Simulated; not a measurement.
# BaFeO3, a composed functional: a self-consistent calculation at fixed positions

Program: an electronic-structure code (development build), plane waves with its own PAW datasets. The cell is a known structure type with other elements put in, at an estimated volume. It was generated, and needn't be a real material.

## Input

Lengths are in Å, energies in eV and positions fractional. Keys for the starting density, mixing and convergence are left out.

```yaml
crystal:
  lattice:
    - [3.9643444, 0.0, 0.0]
    - [0.0, 3.9643444, 0.0]
    - [0.0, 0.0, 3.9643444]
  atoms:
    - { symbol: Ba, position: [0.0, 0.0, 0.0] }
    - { symbol: Fe, position: [0.5, 0.5, 0.5] }
    - { symbol: O, position: [0.0, 0.5, 0.5] }
    - { symbol: O, position: [0.5, 0.0, 0.5] }
    - { symbol: O, position: [0.5, 0.5, 0.0] }
kpoints:
  mp_grid: { grid: [5, 5, 5], shift: [0.0, 0.0, 0.0] }
magnetization:
  spin_polarized: false
scf:
  occupations: { method: fermi_dirac }
  lower_state_search: "off"
hamiltonian:
  pseudopotentials: { kind: paw }
  xc: { exchange: r2scan, correlation: pbe }
basis:
  ecutwfc: 500
```

## Result

- Free energy: -12156.5014 eV per cell, -2431.3003 eV per atom (its zero depends on the PAW datasets)
- Energy extrapolated to zero smearing: -12156.3835 eV per cell
- Valence electrons: 44
- k-points at the start of the run: 10
- Spin: not polarised

Electrons near each atom are the smooth valence density's integral over a sphere (radii in Å: Ba 1.40, Fe 1.40, O 0.95). The spheres may overlap, only waves up to 11 Å⁻¹ are summed, and the values aren't ionic charges.

| Atom | Electrons |
|---|---|
| Ba 1 | 7.42 |
| Fe 2 | 16.16 |
| O 3 | 5.66 |
| O 4 | 5.66 |
| O 5 | 5.66 |

Long-wave Fourier components of the smooth valence density, as its integral over the cell times exp(-iG·r), in electrons:

| h k l | d, Å | Re | Im |
|---|---|---|---|
| 0 0 1 | 3.964 | -12.7 | 0.00 |
| 0 1 0 | 3.964 | -12.7 | 0.00 |
| 1 0 0 | 3.964 | -12.7 | 0.00 |
| 0 1 1 | 2.803 | 9.45 | 0.00 |
| 0 1 -1 | 2.803 | 9.45 | 0.00 |
| 1 0 1 | 2.803 | 9.45 | 0.00 |
| 1 0 -1 | 2.803 | 9.45 | 0.00 |
| 1 1 0 | 2.803 | 9.45 | 0.00 |
| 1 -1 0 | 2.803 | 9.45 | 0.00 |
| 1 1 1 | 2.289 | 3.04 | 0.00 |
| 1 1 -1 | 2.289 | 3.04 | 0.00 |
| 1 -1 1 | 2.289 | 3.04 | 0.00 |
| 1 -1 -1 | 2.289 | 3.04 | 0.00 |
| 0 0 2 | 1.982 | 18.0 | 0.00 |

This state isn't known to be the ground state.
